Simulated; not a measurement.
# Dy2As2P4Ca4, r2SCAN: a self-consistent calculation at fixed positions

Program: an electronic-structure code (development build), plane waves with its own PAW datasets. The cell is a stack of two films. It was generated, and needn't be a real material.

## Input

Lengths are in Å, energies in eV and positions fractional. Keys for the starting density, mixing and convergence are left out.

```yaml
crystal:
  lattice:
    - [4.524564, 2.4e-05, -0.000827]
    - [2.262259, -4.235091, -0.007555]
    - [-0.003281, 0.030276, 17.935037]
  atoms:
    - { symbol: Dy, position: [0.740441, 0.089107, 0.034859] }
    - { symbol: Dy, position: [0.042362, 0.417269, 0.185842] }
    - { symbol: As, position: [0.407342, 0.7518, 0.108772] }
    - { symbol: As, position: [0.713129, 0.088219, 0.256402] }
    - { symbol: P, position: [0.883679, 0.212016, 0.349104] }
    - { symbol: P, position: [0.322064, 0.347151, 0.674093] }
    - { symbol: P, position: [0.221012, 0.557641, 0.596057] }
    - { symbol: P, position: [0.673706, 0.669162, 0.928374] }
    - { symbol: Ca, position: [0.913676, 0.170618, 0.552346] }
    - { symbol: Ca, position: [0.357292, 0.274252, 0.883412] }
    - { symbol: Ca, position: [0.205396, 0.614327, 0.391393] }
    - { symbol: Ca, position: [0.629643, 0.742558, 0.719642] }
kpoints:
  mp_grid: { grid: [5, 4, 1], shift: [0.0, 0.0, 0.0] }
magnetization:
  spin_polarized: false
scf:
  occupations: { method: fermi_dirac }
  lower_state_search: standard
hamiltonian:
  pseudopotentials: { kind: paw }
  xc: r2scan
basis:
  ecutwfc: 500
```

## Result

- Free energy: -41286.1148 eV per cell, -3440.5096 eV per atom (its zero depends on the PAW datasets)
- Energy extrapolated to zero smearing: -41285.7917 eV per cell
- Valence electrons: 130
- k-points at the start of the run: 11
- Spin: not polarised

Electrons near each atom are the smooth valence density's integral over a sphere (radii in Å: Dy 1.40, As 1.40, P 1.39, Ca 1.40). The spheres may overlap, only waves up to 11 Å⁻¹ are summed, and the values aren't ionic charges.

| Atom | Electrons |
|---|---|
| Dy 1 | 17.78 |
| Dy 2 | 17.78 |
| As 3 | 14.15 |
| As 4 | 14.42 |
| P 5 | 4.87 |
| P 6 | 5.44 |
| P 7 | 5.43 |
| P 8 | 4.42 |
| Ca 9 | 8.43 |
| Ca 10 | 8.44 |
| Ca 11 | 8.43 |
| Ca 12 | 8.43 |

Long-wave Fourier components of the smooth valence density, as its integral over the cell times exp(-iG·r), in electrons:

| h k l | d, Å | Re | Im |
|---|---|---|---|
| 0 0 1 | 17.935 | 21.7 | -28.2 |
| 0 0 2 | 8.967 | -5.43 | -25.3 |
| 0 0 3 | 5.978 | 1.47 | 2.44 |
| 0 0 4 | 4.484 | -3.62 | 1.40 |
| 0 1 0 | 4.235 | 1.28 | -12.9 |
| 0 1 -1 | 4.125 | 15.3 | 1.18 |
| 0 1 1 | 4.119 | 1.84 | -2.85 |
| 1 0 0 | 3.991 | -0.38 | 11.6 |
| 1 1 0 | 3.991 | 2.14 | 14.6 |
| 1 1 -1 | 3.897 | -13.2 | 8.64 |
| 1 0 1 | 3.897 | -9.50 | -4.73 |
| 1 0 -1 | 3.895 | -18.9 | 22.6 |
| 1 1 1 | 3.894 | -0.17 | -5.77 |
| 0 1 -2 | 3.834 | 6.60 | 0.02 |

This state isn't known to be the ground state.
